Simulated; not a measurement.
# O6Sr2ReDy, r2SCAN: a self-consistent calculation at fixed positions

Program: an electronic-structure code (development build), plane waves with its own PAW datasets. The cell is strained, with displaced atoms. It was generated, and needn't be a real material.

## Input

Lengths are in Å, energies in eV and positions fractional. Keys for the starting density, mixing and convergence are left out.

```yaml
crystal:
  lattice:
    - [-0.208183, 4.19943, 4.095349]
    - [4.007687, -0.063633, 3.950799]
    - [4.125575, 4.172766, -0.18152]
  atoms:
    - { symbol: O, position: [0.755876, 0.252899, 0.256302] }
    - { symbol: O, position: [0.245928, 0.757406, 0.243188] }
    - { symbol: O, position: [0.2554, 0.748846, 0.748672] }
    - { symbol: O, position: [0.752161, 0.24425, 0.745463] }
    - { symbol: O, position: [0.267911, 0.239673, 0.742442] }
    - { symbol: O, position: [0.734131, 0.762612, 0.257778] }
    - { symbol: Sr, position: [0.255839, 0.243352, 0.251627] }
    - { symbol: Sr, position: [0.743972, 0.749252, 0.751968] }
    - { symbol: Re, position: [0.001277, 0.997405, 0.013668] }
    - { symbol: Dy, position: [0.498777, 0.505694, 0.502244] }
kpoints:
  mp_grid: { grid: [4, 4, 4], shift: [0.5, 0.0, 0.0] }
magnetization:
  spin_polarized: false
scf:
  occupations: { method: cold, width: 0.0692 }
hamiltonian:
  pseudopotentials: { kind: paw }
  xc: r2scan
basis:
  ecutwfc: 500
```

## Result

- Free energy: -32025.6445 eV per cell, -3202.5645 eV per atom (its zero depends on the PAW datasets)
- Energy extrapolated to zero smearing: -32025.6461 eV per cell
- Valence electrons: 91
- k-points at the start of the run: 32
- Spin: not polarised

Electrons near each atom are the smooth valence density's integral over a sphere (radii in Å: O 0.95, Sr 1.40, Re 1.40, Dy 1.40). The spheres may overlap, only waves up to 11 Å⁻¹ are summed, and the values aren't ionic charges.

| Atom | Electrons |
|---|---|
| O 1 | 5.70 |
| O 2 | 5.72 |
| O 3 | 5.71 |
| O 4 | 5.68 |
| O 5 | 5.71 |
| O 6 | 5.73 |
| Sr 7 | 7.94 |
| Sr 8 | 7.94 |
| Re 9 | 13.60 |
| Dy 10 | 18.68 |

Long-wave Fourier components of the smooth valence density, as its integral over the cell times exp(-iG·r), in electrons:

| h k l | d, Å | Re | Im |
|---|---|---|---|
| 1 0 0 | 4.957 | -6.28 | -0.20 |
| 0 0 1 | 4.916 | -5.54 | -0.68 |
| 0 1 0 | 4.728 | -3.41 | 0.72 |
| 1 1 1 | 4.634 | -5.00 | -0.13 |
| 1 0 1 | 4.217 | 23.8 | -2.01 |
| 0 1 1 | 4.160 | 23.6 | -1.18 |
| 1 1 0 | 4.104 | 23.6 | -0.93 |
| 1 0 -1 | 3.044 | 21.2 | 0.99 |
| 1 -1 0 | 2.995 | 20.6 | 0.33 |
| 0 1 -1 | 2.956 | 20.4 | 1.37 |
| 1 1 2 | 2.929 | 20.1 | -2.10 |
| 2 1 1 | 2.926 | 20.2 | -1.99 |
| 1 2 1 | 2.813 | 19.2 | -0.10 |
| 1 -1 -1 | 2.579 | -5.03 | -0.24 |

This state isn't known to be the ground state.
